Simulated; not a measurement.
# Pd2Li4O4, PBE: a self-consistent calculation at fixed positions

Program: an electronic-structure code (development build), plane waves with its own PAW datasets. The cell is strained, with displaced atoms. It was generated, and needn't be a real material.

## Input

Lengths are in Å, energies in eV and positions fractional. Keys for the starting density, mixing and convergence are left out.

```yaml
crystal:
  lattice:
    - [-1.853563, 1.474988, 4.510814]
    - [3.691112, -0.021334, 0.000382]
    - [-0.033941, 5.668657, 0.059992]
  atoms:
    - { symbol: Pd, position: [0.996462, 0.965174, 0.017853] }
    - { symbol: Pd, position: [0.9967, 0.016709, 0.48482] }
    - { symbol: Li, position: [0.554021, 0.256038, 0.849223] }
    - { symbol: Li, position: [0.488283, 0.280169, 0.36476] }
    - { symbol: Li, position: [0.48949, 0.777661, 0.640545] }
    - { symbol: Li, position: [0.492905, 0.778006, 0.06722] }
    - { symbol: O, position: [0.26634, 0.123552, 0.17179] }
    - { symbol: O, position: [0.259892, 0.174148, 0.660495] }
    - { symbol: O, position: [0.661574, 0.949972, 0.344089] }
    - { symbol: O, position: [0.734142, 0.85957, 0.806137] }
kpoints:
  mp_grid: { grid: [4, 5, 4], shift: [0.0, 0.5, 0.5] }
magnetization:
  spin_polarized: false
scf:
  occupations: { method: fermi_dirac }
  lower_state_search: "off"
hamiltonian:
  pseudopotentials: { kind: paw }
  xc: pbe
basis:
  ecutwfc: 420
```

## Result

- Free energy: -17032.5523 eV per cell, -1703.2552 eV per atom (its zero depends on the PAW datasets)
- Energy extrapolated to zero smearing: -17032.5514 eV per cell
- Valence electrons: 72
- k-points at the start of the run: 40
- Spin: not polarised

Electrons near each atom are the smooth valence density's integral over a sphere (radii in Å: Pd 1.40, Li 1.40, O 0.95). The spheres may overlap, only waves up to 11 Å⁻¹ are summed, and the values aren't ionic charges.

| Atom | Electrons |
|---|---|
| Pd 1 | 18.15 |
| Pd 2 | 18.59 |
| Li 3 | 3.82 |
| Li 4 | 5.51 |
| Li 5 | 5.15 |
| Li 6 | 5.00 |
| O 7 | 5.98 |
| O 8 | 5.82 |
| O 9 | 5.77 |
| O 10 | 5.93 |

Long-wave Fourier components of the smooth valence density, as the integral over the cell of the density times exp(-iG·r), in electrons:

| h k l | d, Å | Re | Im |
|---|---|---|---|
| 0 0 1 | 5.373 | -1.13 | -1.81 |
| 1 0 0 | 4.495 | 15.8 | 0.24 |
| 1 0 1 | 4.162 | -0.98 | -1.51 |
| 0 1 0 | 3.415 | 38.4 | -0.98 |
| 1 -1 0 | 3.414 | 33.1 | 1.12 |
| 1 -1 1 | 3.070 | -1.15 | -3.45 |
| 0 1 1 | 3.038 | -2.85 | 1.43 |
| 1 0 -1 | 3.008 | 2.48 | 1.61 |
| 0 1 -1 | 2.748 | 0.97 | 8.80 |
| 1 -1 -1 | 2.724 | 1.31 | -5.69 |
| 1 0 2 | 2.719 | 8.59 | -2.53 |
| 0 0 2 | 2.687 | 12.1 | -0.58 |
| 2 -1 1 | 2.365 | -1.98 | -0.79 |
| 2 0 1 | 2.358 | -0.73 | -2.58 |

This state isn't known to be the ground state.
